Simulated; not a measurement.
# F6Rb2Co, PBE: a self-consistent calculation at fixed positions

Program: an electronic-structure code (development build), plane waves with its own PAW datasets. The cell matches entry 1532030 of the Crystallography Open Database, at 0.989 times its volume per atom.

## Input

Lengths are in Å, energies in eV and positions fractional. Keys for the starting density, mixing and convergence are left out.

```yaml
crystal:
  lattice:
    - [0.0, 4.213862, 4.213862]
    - [4.213862, 0.0, 4.213862]
    - [4.213862, 4.213862, 0.0]
  atoms:
    - { symbol: F, position: [0.805, 0.195, 0.195] }
    - { symbol: F, position: [0.195, 0.805, 0.195] }
    - { symbol: F, position: [0.195, 0.805, 0.805] }
    - { symbol: F, position: [0.805, 0.195, 0.805] }
    - { symbol: F, position: [0.195, 0.195, 0.805] }
    - { symbol: F, position: [0.805, 0.805, 0.195] }
    - { symbol: Rb, position: [0.25, 0.25, 0.25] }
    - { symbol: Rb, position: [0.75, 0.75, 0.75] }
    - { symbol: Co, position: [0.0, 0.0, 0.0] }
kpoints:
  mp_grid: { grid: [4, 4, 4], shift: [0.0, 0.0, 0.0] }
magnetization:
  spin_polarized: false
scf:
  occupations: { method: fermi_dirac }
  lower_state_search: "off"
hamiltonian:
  pseudopotentials: { kind: paw }
  xc: pbe
basis:
  ecutwfc: 420
```

## Result

- Free energy: -16512.7237 eV per cell, -1834.7471 eV per atom (its zero depends on the PAW datasets)
- Energy extrapolated to zero smearing: -16512.5912 eV per cell
- Valence electrons: 77
- k-points at the start of the run: 8
- Spin: not polarised

Electrons near each atom are the smooth valence density's integral over a sphere (radii in Å: F 0.96, Rb 1.40, Co 1.39). The spheres may overlap, only waves up to 11 Å⁻¹ are summed, and the values aren't ionic charges.

| Atom | Electrons |
|---|---|
| F 1 | 6.83 |
| F 2 | 6.83 |
| F 3 | 6.83 |
| F 4 | 6.83 |
| F 5 | 6.83 |
| F 6 | 6.83 |
| Rb 7 | 7.47 |
| Rb 8 | 7.47 |
| Co 9 | 22.28 |

Long-wave Fourier components of the smooth valence density, as its integral over the cell times exp(-iG·r), in electrons:

| h k l | d, Å | Re | Im |
|---|---|---|---|
| 0 0 1 | 4.866 | 27.7 | 0.00 |
| 0 1 0 | 4.866 | 27.7 | 0.00 |
| 1 0 0 | 4.866 | 27.7 | 0.00 |
| 1 1 1 | 4.866 | 27.7 | 0.00 |
| 0 1 1 | 4.214 | 17.7 | 0.00 |
| 1 0 1 | 4.214 | 17.7 | 0.00 |
| 1 1 0 | 4.214 | 17.7 | 0.00 |
| 0 1 -1 | 2.980 | 14.6 | 0.00 |
| 1 0 -1 | 2.980 | 14.6 | 0.00 |
| 1 1 2 | 2.980 | 14.6 | 0.00 |
| 1 2 1 | 2.980 | 14.6 | 0.00 |
| 1 -1 0 | 2.980 | 14.6 | 0.00 |
| 2 1 1 | 2.980 | 14.6 | 0.00 |
| 0 1 2 | 2.541 | 9.39 | 0.00 |

This state isn't known to be the ground state.
